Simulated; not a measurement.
# MoB2CoPt3, a composed functional: a self-consistent calculation at fixed positions

Program: an electronic-structure code (development build), plane waves with its own PAW datasets. The cell is a stack of two films. It was generated, and needn't be a real material.

## Input

Lengths are in Å, energies in eV and positions fractional. Keys for the starting density, mixing and convergence are left out.

```yaml
crystal:
  lattice:
    - [3.307027, -0.000313, 0.00595]
    - [-0.000314, 3.418644, -0.029409]
    - [0.013467, -0.066402, 7.920812]
  atoms:
    - { symbol: Mo, position: [0.545299, 0.608828, 0.133287] }
    - { symbol: B, position: [0.052776, 0.102846, 0.050659] }
    - { symbol: B, position: [0.037773, 0.094252, 0.220031] }
    - { symbol: Co, position: [0.777909, 0.717597, 0.471185] }
    - { symbol: Pt, position: [0.267469, 0.217264, 0.470053] }
    - { symbol: Pt, position: [0.778798, 0.220593, 0.775768] }
    - { symbol: Pt, position: [0.273976, 0.715666, 0.774871] }
kpoints:
  mp_grid: { grid: [5, 5, 3], shift: [0.5, 0.5, 0.5] }
magnetization:
  spin_polarized: false
scf:
  occupations: { method: fermi_dirac, width: 0.0293 }
  lower_state_search: "off"
hamiltonian:
  pseudopotentials: { kind: paw }
  xc: { exchange: { slater: 0.85, b88: 0.15 }, correlation: pbesol }
basis:
  ecutwfc: 420
```

## Result

- Free energy: -46866.7829 eV per cell, -6695.2547 eV per atom (its zero depends on the PAW datasets)
- Energy extrapolated to zero smearing: -46866.7678 eV per cell
- Valence electrons: 91
- k-points at the start of the run: 38
- Spin: not polarised

Electrons near each atom are the smooth valence density's integral over a sphere (radii in Å: Mo 1.40, B 1.15, Co 1.39, Pt 1.40). The spheres may overlap, only waves up to 11 Å⁻¹ are summed, and the values aren't ionic charges.

| Atom | Electrons |
|---|---|
| Mo 1 | 12.45 |
| B 2 | 3.28 |
| B 3 | 3.41 |
| Co 4 | 17.09 |
| Pt 5 | 17.25 |
| Pt 6 | 17.61 |
| Pt 7 | 17.59 |

Long-wave Fourier components of the smooth valence density, as its integral over the cell times exp(-iG·r), in electrons:

| h k l | d, Å | Re | Im |
|---|---|---|---|
| 0 0 1 | 7.920 | -15.4 | 13.9 |
| 0 0 2 | 3.960 | -0.91 | 6.79 |
| 0 1 0 | 3.418 | -4.63 | 4.81 |
| 1 0 0 | 3.307 | -3.66 | 2.71 |
| 0 1 -1 | 3.158 | -5.45 | -1.96 |
| 0 1 1 | 3.119 | 0.38 | 3.37 |
| 1 0 1 | 3.055 | -2.99 | 3.34 |
| 1 0 -1 | 3.048 | -5.81 | -4.46 |
| 0 0 3 | 2.640 | -32.0 | -31.8 |
| 0 1 -2 | 2.610 | -2.66 | -2.07 |
| 0 1 2 | 2.566 | 2.97 | 5.62 |
| 1 0 2 | 2.543 | 1.84 | 7.41 |
| 1 0 -2 | 2.534 | 0.48 | -3.32 |
| 1 -1 0 | 2.377 | 9.36 | 2.17 |

This state isn't known to be the ground state.
